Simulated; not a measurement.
# Fe5Y, PBE: a self-consistent calculation at fixed positions

Program: an electronic-structure code (development build), plane waves with its own PAW datasets. The cell is a known structure type with other elements put in, then strained and with its atoms displaced. It was generated, and needn't be a real material.

## Input

Lengths are in Å, energies in eV and positions fractional. Keys for the starting density, mixing and convergence are left out.

```yaml
crystal:
  lattice:
    - [2.473355, 4.316252, 0.069396]
    - [-2.477908, 4.318881, 0.021698]
    - [0.039845, 0.043934, 4.183669]
  atoms:
    - { symbol: Fe, position: [0.562971, 0.454241, 0.505296] }
    - { symbol: Fe, position: [0.530371, 0.989248, 0.493632] }
    - { symbol: Fe, position: [0.005881, 0.565841, 0.511308] }
    - { symbol: Fe, position: [0.34938, 0.264376, 0.988663] }
    - { symbol: Fe, position: [0.617785, 0.712796, 0.976734] }
    - { symbol: "Y", position: [0.934985, 0.021147, 0.022848] }
kpoints:
  mp_grid: { grid: [4, 4, 4], shift: [0.0, 0.0, 0.0] }
magnetization:
  spin_polarized: false
scf:
  occupations: { method: fermi_dirac }
  lower_state_search: "off"
hamiltonian:
  pseudopotentials: { kind: paw }
  xc: pbe
basis:
  ecutwfc: 420
```

## Result

- Free energy: -26248.4900 eV per cell, -4374.7483 eV per atom (its zero depends on the PAW datasets)
- Energy extrapolated to zero smearing: -26248.2456 eV per cell
- Valence electrons: 91
- k-points at the start of the run: 36
- Spin: not polarised

Electrons near each atom are the smooth valence density's integral over a sphere (radii in Å: Fe 1.40, Y 1.40). The spheres may overlap, only waves up to 11 Å⁻¹ are summed, and the values aren't ionic charges.

| Atom | Electrons |
|---|---|
| Fe 1 | 15.77 |
| Fe 2 | 16.11 |
| Fe 3 | 15.77 |
| Fe 4 | 15.88 |
| Fe 5 | 15.90 |
| Y 6 | 9.08 |

Long-wave Fourier components of the smooth valence density, as its integral over the cell times exp(-iG·r), in electrons:

| h k l | d, Å | Re | Im |
|---|---|---|---|
| 1 1 0 | 4.317 | -21.7 | 5.16 |
| 0 1 0 | 4.297 | -8.76 | 1.20 |
| 1 0 0 | 4.292 | -23.2 | 8.36 |
| 0 0 1 | 4.182 | -6.25 | 2.72 |
| 1 0 1 | 3.037 | -0.08 | -7.24 |
| 1 1 1 | 3.036 | 2.05 | -8.23 |
| 0 1 -1 | 3.006 | 12.7 | -0.40 |
| 0 1 1 | 2.988 | 10.4 | -5.94 |
| 1 1 -1 | 2.973 | 0.20 | -4.05 |
| 1 0 -1 | 2.956 | 0.22 | -4.20 |
| 1 2 0 | 2.490 | 7.59 | -4.03 |
| 2 1 0 | 2.487 | 14.3 | 14.4 |
| 1 -1 0 | 2.475 | 9.14 | -4.84 |
| 2 1 1 | 2.164 | 26.1 | 1.57 |

This state isn't known to be the ground state.
